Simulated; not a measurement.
# C4ONH9, r2SCAN: a self-consistent calculation at fixed positions

Program: an electronic-structure code (development build), plane waves with its own PAW datasets. The system is an isolated atom, molecule or cluster in a periodic box.

## Input

Lengths are in Å, energies in eV and positions fractional. Keys for the starting density, mixing and convergence are left out.

```yaml
crystal:
  lattice:
    - [14.30167, 0.0, 0.0]
    - [0.0, 15.954887, 0.0]
    - [0.0, 0.0, 15.086003]
  atoms:
    - { symbol: C, position: [0.463431233, 0.549292183, 0.577795924] }
    - { symbol: O, position: [0.406465584, 0.594489043, 0.516494498] }
    - { symbol: C, position: [0.451812234, 0.586483819, 0.432357616] }
    - { symbol: "N", position: [0.514483476, 0.511813872, 0.430595825] }
    - { symbol: C, position: [0.528338064, 0.490032132, 0.524792855] }
    - { symbol: C, position: [0.500614551, 0.399663573, 0.538055529] }
    - { symbol: H, position: [0.417331602, 0.5129978, 0.619852816] }
    - { symbol: H, position: [0.504815516, 0.588685362, 0.616065612] }
    - { symbol: H, position: [0.49384215, 0.640555189, 0.420430664] }
    - { symbol: H, position: [0.400995226, 0.579613375, 0.380147184] }
    - { symbol: H, position: [0.579872734, 0.531608183, 0.409465087] }
    - { symbol: H, position: [0.599004774, 0.499928101, 0.543502053] }
    - { symbol: H, position: [0.425649901, 0.391646609, 0.543387262] }
    - { symbol: H, position: [0.530274676, 0.378279042, 0.59889071] }
    - { symbol: H, position: [0.525972841, 0.359444811, 0.484839112] }
kpoints:
  mp_grid: { grid: [1, 1, 1], shift: [0.0, 0.0, 0.0] }
magnetization:
  spin_polarized: false
scf:
  occupations: { method: fermi_dirac }
  lower_state_search: "off"
hamiltonian:
  pseudopotentials: { kind: paw }
  xc: r2scan
basis:
  ecutwfc: 500
```

## Result

- Free energy: -2103.4043 eV per cell, -140.2270 eV per atom (its zero depends on the PAW datasets)
- Energy extrapolated to zero smearing: -2103.4043 eV per cell
- Valence electrons: 36
- k-points at the start of the run: 1
- Spin: not polarised

Electrons near each atom are the smooth valence density's integral over a sphere (radii in Å: C 1.06, O 0.95, N 1.02, H 0.66). The spheres may overlap, only waves up to 11 Å⁻¹ are summed, and the values aren't ionic charges.

| Atom | Electrons |
|---|---|
| C 1 | 4.84 |
| O 2 | 5.96 |
| C 3 | 4.84 |
| N 4 | 5.45 |
| C 5 | 4.80 |
| C 6 | 4.71 |
| H 7 | 0.90 |
| H 8 | 0.97 |
| H 9 | 0.94 |
| H 10 | 0.91 |
| H 11 | 0.94 |
| H 12 | 0.94 |
| H 13 | 0.89 |
| H 14 | 0.92 |
| H 15 | 0.88 |

Long-wave Fourier components of the smooth valence density, as its integral over the cell times exp(-iG·r), in electrons:

| h k l | d, Å | Re | Im |
|---|---|---|---|
| 0 1 0 | 15.955 | -31.3 | 4.29 |
| 0 0 1 | 15.086 | -32.6 | 0.93 |
| 1 0 0 | 14.302 | -33.1 | -4.45 |
| 0 1 1 | 10.962 | 29.8 | -4.45 |
| 0 1 -1 | 10.962 | 26.9 | -2.96 |
| 1 1 0 | 10.649 | 31.9 | 0.05 |
| 1 -1 0 | 10.649 | 25.9 | 7.03 |
| 1 0 1 | 10.379 | 30.3 | 3.22 |
| 1 0 -1 | 10.379 | 29.6 | 4.87 |
| 1 1 1 | 8.700 | -30.6 | 0.39 |
| 1 1 -1 | 8.700 | -27.0 | -0.84 |
| 1 -1 1 | 8.700 | -22.3 | -5.48 |
| 1 -1 -1 | 8.700 | -24.3 | -6.82 |
| 0 2 0 | 7.977 | 19.8 | -7.63 |

This state isn't known to be the ground state.
